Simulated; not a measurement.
# Re2Cr4S8, r2SCAN +U: a self-consistent calculation at fixed positions

Program: an electronic-structure code (development build), plane waves with its own PAW datasets. The cell is a known structure type with other elements put in, at an estimated volume. It was generated, and needn't be a real material.

## Input

Lengths are in Å, energies in eV and positions fractional. Keys for the starting density, mixing and convergence are left out.

```yaml
crystal:
  lattice:
    - [0.0, 5.095457, 5.095457]
    - [5.095457, 0.0, 5.095457]
    - [5.095457, 5.095457, 0.0]
  atoms:
    - { symbol: Re, position: [0.0, 0.0, 0.0] }
    - { symbol: Re, position: [0.25, 0.25, 0.25] }
    - { symbol: Cr, position: [0.625, 0.625, 0.625] }
    - { symbol: Cr, position: [0.125, 0.625, 0.625] }
    - { symbol: Cr, position: [0.625, 0.625, 0.125] }
    - { symbol: Cr, position: [0.625, 0.125, 0.625] }
    - { symbol: S, position: [0.3863, 0.3863, 0.3863] }
    - { symbol: S, position: [0.4089, 0.8637, 0.8637] }
    - { symbol: S, position: [0.3863, 0.3863, 0.8411] }
    - { symbol: S, position: [0.8637, 0.4089, 0.8637] }
    - { symbol: S, position: [0.8411, 0.3863, 0.3863] }
    - { symbol: S, position: [0.8637, 0.8637, 0.8637] }
    - { symbol: S, position: [0.3863, 0.8411, 0.3863] }
    - { symbol: S, position: [0.8637, 0.8637, 0.4089] }
kpoints:
  mp_grid: { grid: [3, 3, 3], shift: [0.0, 0.0, 0.0] }
magnetization:
  spin_polarized: false
scf:
  occupations: { method: fermi_dirac }
  lower_state_search: "off"
hamiltonian:
  pseudopotentials: { kind: paw }
  xc: r2scan
  hubbard: { projectors: atomic, sites: [{ species: Cr, l: d, u_eff: 2.05 }] }
basis:
  ecutwfc: 500
```

## Result

- Free energy: -42529.8429 eV per cell, -3037.8459 eV per atom (its zero depends on the PAW datasets)
- Energy extrapolated to zero smearing: -42529.5383 eV per cell
- Valence electrons: 134
- k-points at the start of the run: 4
- Spin: not polarised

Electrons near each atom are the smooth valence density's integral over a sphere (radii in Å: Re 1.40, Cr 1.40, S 1.32). The spheres may overlap, only waves up to 11 Å⁻¹ are summed, and the values aren't ionic charges.

| Atom | Electrons |
|---|---|
| Re 1 | 13.50 |
| Re 2 | 13.50 |
| Cr 3 | 13.34 |
| Cr 4 | 13.34 |
| Cr 5 | 13.34 |
| Cr 6 | 13.34 |
| S 7 | 5.46 |
| S 8 | 5.46 |
| S 9 | 5.46 |
| S 10 | 5.46 |
| S 11 | 5.46 |
| S 12 | 5.46 |
| S 13 | 5.46 |
| S 14 | 5.46 |

Eigenvalues of the Hubbard occupation matrices (for one spin):

- Cr 3 3d: 0.39 0.39 0.62 0.62 0.92
- Cr 4 3d: 0.39 0.39 0.62 0.62 0.92
- Cr 5 3d: 0.39 0.39 0.62 0.62 0.92
- Cr 6 3d: 0.39 0.39 0.62 0.62 0.92

Long-wave Fourier components of the smooth valence density, as its integral over the cell times exp(-iG·r), in electrons:

| h k l | d, Å | Re | Im |
|---|---|---|---|
| 0 1 0 | 5.884 | -7.82 | 7.82 |
| 1 0 0 | 5.884 | -7.82 | 7.82 |
| 1 1 1 | 5.884 | -7.82 | -7.82 |
| 0 0 1 | 5.884 | -7.82 | 7.82 |
| 1 -1 0 | 3.603 | 19.8 | 0.00 |
| 1 2 1 | 3.603 | 19.8 | 0.00 |
| 2 1 1 | 3.603 | 19.8 | 0.00 |
| 0 1 -1 | 3.603 | 19.8 | 0.00 |
| 1 0 -1 | 3.603 | 19.8 | 0.00 |
| 1 1 2 | 3.603 | 19.8 | 0.00 |
| 0 2 1 | 3.073 | 21.3 | 21.3 |
| 2 0 1 | 3.073 | 21.3 | 21.3 |
| 1 2 0 | 3.073 | 21.3 | 21.3 |
| 1 2 2 | 3.073 | 21.3 | -21.3 |

A later search on this cell and these settings reached a state 20 meV per atom lower, so the state above isn't the ground state.
